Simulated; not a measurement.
# KS2Fe, PBE0: a self-consistent calculation at fixed positions

Program: an electronic-structure code (development build), plane waves with its own PAW datasets. The cell is a known structure type with other elements put in, at an estimated volume. It was generated, and needn't be a real material.

## Input

Lengths are in Å, energies in eV and positions fractional. Keys for the starting density, mixing and convergence are left out.

```yaml
crystal:
  lattice:
    - [3.498586, 0.0, 0.0]
    - [-1.749293, 3.029871, 0.0]
    - [-1.749293, 1.009957, 8.13795]
  atoms:
    - { symbol: K, position: [0.5, 0.5, 0.5] }
    - { symbol: S, position: [0.264, 0.736, 0.792] }
    - { symbol: S, position: [0.736, 0.264, 0.208] }
    - { symbol: Fe, position: [0.0, 0.0, 0.0], spin: 4.0 }
kpoints:
  mp_grid: { grid: [4, 4, 1], shift: [0, 0, 0] }
magnetization:
  spin_polarized: true
scf:
  occupations: { method: fermi_dirac, width: 0.0109 }
hamiltonian:
  pseudopotentials: { kind: paw }
  xc: pbe0
basis:
  ecutwfc: 420
```

## Result

The hybrid ran on the mesh above. Its free energy and density were then corrected to a 6×6×3 mesh, by adding the change that a PBE run showed between the two meshes.

- Free energy: -7825.7957 eV per cell, -1956.4489 eV per atom (its zero depends on the PAW datasets)
- Valence electrons: 37
- k-points at the start of the run: 7
- Spin: collinear
- Total spin moment of the cell: about 5.2 μB

Electrons near each atom are the smooth valence density's integral over a sphere (radii in Å: K 1.40, S 1.32, Fe 1.40). The spheres may overlap, only waves up to 11 Å⁻¹ are summed, and the values aren't ionic charges. The spin moments are the program's own, from other spheres that don't overlap.

| Atom | Electrons | Spin moment, μB |
|---|---|---|
| K 1 | 7.88 | 0.02 |
| S 2 | 5.30 | 0.35 |
| S 3 | 5.30 | 0.35 |
| Fe 4 | 14.72 | 4.03 |

Long-wave Fourier components of the smooth valence density, as the integral over the cell of the density times exp(-iG·r), in electrons:

| h k l | d, Å | Re | Im |
|---|---|---|---|
| 0 0 1 | 8.138 | 9.83 | 0.00 |
| 0 0 2 | 4.069 | 12.0 | 0.00 |
| 0 1 0 | 3.007 | 5.61 | 0.00 |
| 1 0 0 | 3.007 | 5.61 | 0.00 |
| 1 -1 -1 | 3.007 | 5.61 | 0.00 |
| 0 1 1 | 2.941 | 11.0 | 0.00 |
| 1 0 -1 | 2.941 | 11.0 | 0.00 |
| 1 -1 0 | 2.941 | 11.0 | 0.00 |
| 0 1 -1 | 2.714 | 19.2 | 0.00 |
| 1 0 1 | 2.714 | 19.2 | 0.00 |
| 1 -1 -2 | 2.714 | 19.2 | 0.00 |
| 0 0 3 | 2.713 | 2.87 | 0.00 |
| 0 1 2 | 2.575 | 4.22 | 0.00 |
| 1 0 -2 | 2.575 | 4.22 | 0.00 |

This state isn't known to be the ground state. The atoms' spin moments are those before the correction to the finer mesh. A hybrid can settle in a wrong state on a partly filled d or f shell, so these values are doubtful.
